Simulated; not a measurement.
# Ru2FeSnS4, PBEsol: a self-consistent calculation at fixed positions

Program: an electronic-structure code (development build), plane waves with its own PAW datasets. The cell is a known structure type with other elements put in, at an estimated volume. It was generated, and needn't be a real material.

## Input

Lengths are in Å, energies in eV and positions fractional. Keys for the starting density, mixing and convergence are left out.

```yaml
crystal:
  lattice:
    - [0.0, 5.452175, 0.0]
    - [5.452175, 0.0, 0.0]
    - [2.726088, 2.726088, -5.365633]
  atoms:
    - { symbol: Ru, position: [0.75, 0.25, 0.5] }
    - { symbol: Ru, position: [0.25, 0.75, 0.5] }
    - { symbol: Fe, position: [0.0, 0.0, 0.0] }
    - { symbol: Sn, position: [0.5, 0.5, 0.0] }
    - { symbol: S, position: [0.62593, 0.62593, 0.25976] }
    - { symbol: S, position: [0.37407, 0.88569, 0.74024] }
    - { symbol: S, position: [0.11431, 0.11431, 0.25976] }
    - { symbol: S, position: [0.88569, 0.37407, 0.74024] }
kpoints:
  mp_grid: { grid: [4, 4, 4], shift: [0.0, 0.0, 0.5] }
magnetization:
  spin_polarized: false
scf:
  occupations: { method: fermi_dirac }
  lower_state_search: "off"
hamiltonian:
  pseudopotentials: { kind: paw }
  xc: pbesol
basis:
  ecutwfc: 420
```

## Result

- Free energy: -25570.6574 eV per cell, -3196.3322 eV per atom (its zero depends on the PAW datasets)
- Energy extrapolated to zero smearing: -25570.5177 eV per cell
- Valence electrons: 86
- k-points at the start of the run: 11
- Spin: not polarised

Electrons near each atom are the smooth valence density's integral over a sphere (radii in Å: Ru 1.40, Fe 1.40, Sn 1.40, S 1.32). The spheres may overlap, only waves up to 11 Å⁻¹ are summed, and the values aren't ionic charges.

| Atom | Electrons |
|---|---|
| Ru 1 | 15.26 |
| Ru 2 | 15.26 |
| Fe 3 | 15.61 |
| Sn 4 | 12.47 |
| S 5 | 5.57 |
| S 6 | 5.57 |
| S 7 | 5.57 |
| S 8 | 5.57 |

Long-wave Fourier components of the smooth valence density, as its integral over the cell times exp(-iG·r), in electrons:

| h k l | d, Å | Re | Im |
|---|---|---|---|
| 0 0 1 | 5.366 | -2.49 | 0.00 |
| 0 1 0 | 4.861 | 3.40 | 0.00 |
| 0 1 1 | 4.861 | 3.40 | 0.00 |
| 1 0 0 | 4.861 | 3.40 | 0.00 |
| 1 0 1 | 4.861 | 3.40 | 0.00 |
| 1 1 1 | 3.855 | -0.64 | 0.00 |
| 1 -1 0 | 3.855 | -0.64 | 0.00 |
| 1 1 0 | 3.131 | 40.0 | -11.0 |
| 1 1 2 | 3.131 | 40.0 | 11.0 |
| 1 -1 1 | 3.131 | 40.0 | -11.0 |
| 1 -1 -1 | 3.131 | 40.0 | 11.0 |
| 0 1 2 | 2.991 | 3.05 | 0.00 |
| 0 1 -1 | 2.991 | 3.05 | 0.00 |
| 1 0 2 | 2.991 | 3.05 | 0.00 |

This state isn't known to be the ground state.
